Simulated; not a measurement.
# NiZn, r2SCAN: a self-consistent calculation at fixed positions

Program: an electronic-structure code (development build), plane waves with its own PAW datasets. The cell matches entry 1523806 of the Crystallography Open Database, at 1.005 times its volume per atom.

## Input

Lengths are in Å, energies in eV and positions fractional. Keys for the starting density, mixing and convergence are left out.

```yaml
crystal:
  lattice:
    - [2.9134421, 0.0, 0.0]
    - [0.0, 2.9134421, 0.0]
    - [0.0, 0.0, 2.9134421]
  atoms:
    - { symbol: Ni, position: [0.0, 0.0, 0.0] }
    - { symbol: Zn, position: [0.5, 0.5, 0.5] }
kpoints:
  mp_grid: { grid: [6, 6, 6], shift: [0.0, 0.0, 0.0] }
magnetization:
  spin_polarized: false
scf:
  occupations: { method: fermi_dirac }
  lower_state_search: "off"
hamiltonian:
  pseudopotentials: { kind: paw }
  xc: r2scan
basis:
  ecutwfc: 500
```

## Result

- Free energy: -9171.4070 eV per cell, -4585.7035 eV per atom (its zero depends on the PAW datasets)
- Energy extrapolated to zero smearing: -9171.3854 eV per cell
- Valence electrons: 30
- k-points at the start of the run: 20
- Spin: not polarised

Electrons near each atom are the smooth valence density's integral over a sphere (radii in Å: Ni 1.38, Zn 1.40). The spheres may overlap, only waves up to 11 Å⁻¹ are summed, and the values aren't ionic charges.

| Atom | Electrons |
|---|---|
| Ni 1 | 17.90 |
| Zn 2 | 11.77 |

Long-wave Fourier components of the smooth valence density, as its integral over the cell times exp(-iG·r), in electrons:

| h k l | d, Å | Re | Im |
|---|---|---|---|
| 0 0 1 | 2.913 | 5.14 | 0.00 |
| 0 1 0 | 2.913 | 5.14 | 0.00 |
| 1 0 0 | 2.913 | 5.14 | 0.00 |
| 0 1 1 | 2.060 | 17.3 | 0.00 |
| 0 1 -1 | 2.060 | 17.3 | 0.00 |
| 1 0 1 | 2.060 | 17.3 | 0.00 |
| 1 0 -1 | 2.060 | 17.3 | 0.00 |
| 1 1 0 | 2.060 | 17.3 | 0.00 |
| 1 -1 0 | 2.060 | 17.3 | 0.00 |
| 1 1 1 | 1.682 | 3.49 | 0.00 |
| 1 1 -1 | 1.682 | 3.49 | 0.00 |
| 1 -1 1 | 1.682 | 3.49 | 0.00 |
| 1 -1 -1 | 1.682 | 3.49 | 0.00 |
| 0 0 2 | 1.457 | 12.3 | 0.00 |

This state isn't known to be the ground state.
